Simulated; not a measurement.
# K2TeBr6, a composed functional: a self-consistent calculation at fixed positions

Program: an electronic-structure code (development build), plane waves with its own PAW datasets. The cell is strained, with displaced atoms. It was generated, and needn't be a real material.

## Input

Lengths are in Å, energies in eV and positions fractional. Keys for the starting density, mixing and convergence are left out.

```yaml
crystal:
  lattice:
    - [-0.058405, 5.042243, 5.42076]
    - [5.461327, -0.084364, 5.446719]
    - [5.478692, 5.085567, -0.101729]
  atoms:
    - { symbol: K, position: [0.257857, 0.222764, 0.26364] }
    - { symbol: K, position: [0.74338, 0.747689, 0.765442] }
    - { symbol: Te, position: [0.986498, 0.996164, 0.001018] }
    - { symbol: Br, position: [0.747144, 0.232797, 0.261386] }
    - { symbol: Br, position: [0.225152, 0.747951, 0.272921] }
    - { symbol: Br, position: [0.235251, 0.752011, 0.768287] }
    - { symbol: Br, position: [0.734748, 0.24231, 0.7648] }
    - { symbol: Br, position: [0.249591, 0.240021, 0.739751] }
    - { symbol: Br, position: [0.760402, 0.762063, 0.234152] }
kpoints:
  mp_grid: { grid: [3, 3, 3], shift: [0.0, 0.0, 0.0] }
magnetization:
  spin_polarized: false
scf:
  occupations: { method: fermi_dirac }
  lower_state_search: "off"
hamiltonian:
  pseudopotentials: { kind: paw }
  xc:
    exchange: { pbe: { weight: 1.0, kappa: 0.79, mu: 0.1693 } }
    correlation: pbesol
basis:
  ecutwfc: 420
```

## Result

- Free energy: -26583.4946 eV per cell, -2953.7216 eV per atom (its zero depends on the PAW datasets)
- Energy extrapolated to zero smearing: -26583.4946 eV per cell
- Valence electrons: 76
- k-points at the start of the run: 14
- Spin: not polarised

Electrons near each atom are the smooth valence density's integral over a sphere (radii in Å: K 1.40, Te 1.40, Br 1.40). The spheres may overlap, only waves up to 11 Å⁻¹ are summed, and the values aren't ionic charges.

| Atom | Electrons |
|---|---|
| K 1 | 7.77 |
| K 2 | 7.77 |
| Te 3 | 14.02 |
| Br 4 | 6.05 |
| Br 5 | 6.09 |
| Br 6 | 6.07 |
| Br 7 | 6.13 |
| Br 8 | 6.05 |
| Br 9 | 6.11 |

Long-wave Fourier components of the smooth valence density, as its integral over the cell times exp(-iG·r), in electrons:

| h k l | d, Å | Re | Im |
|---|---|---|---|
| 0 0 1 | 6.243 | 13.8 | -0.08 |
| 0 1 0 | 6.222 | 16.5 | 0.40 |
| 1 0 0 | 6.174 | 14.0 | 1.11 |
| 1 1 1 | 6.088 | 14.2 | 1.26 |
| 0 1 1 | 5.499 | 9.58 | 0.58 |
| 1 1 0 | 5.483 | 9.43 | 3.37 |
| 1 0 1 | 5.105 | 9.14 | 2.40 |
| 1 0 -1 | 3.910 | 14.6 | 3.79 |
| 1 2 1 | 3.856 | 14.7 | 2.24 |
| 0 1 -1 | 3.782 | 14.5 | 3.15 |
| 1 -1 0 | 3.756 | 14.6 | -1.51 |
| 1 1 2 | 3.726 | 14.5 | 2.23 |
| 2 1 1 | 3.692 | 14.5 | 1.04 |
| 1 1 -1 | 3.318 | 9.15 | 1.29 |

This state isn't known to be the ground state.
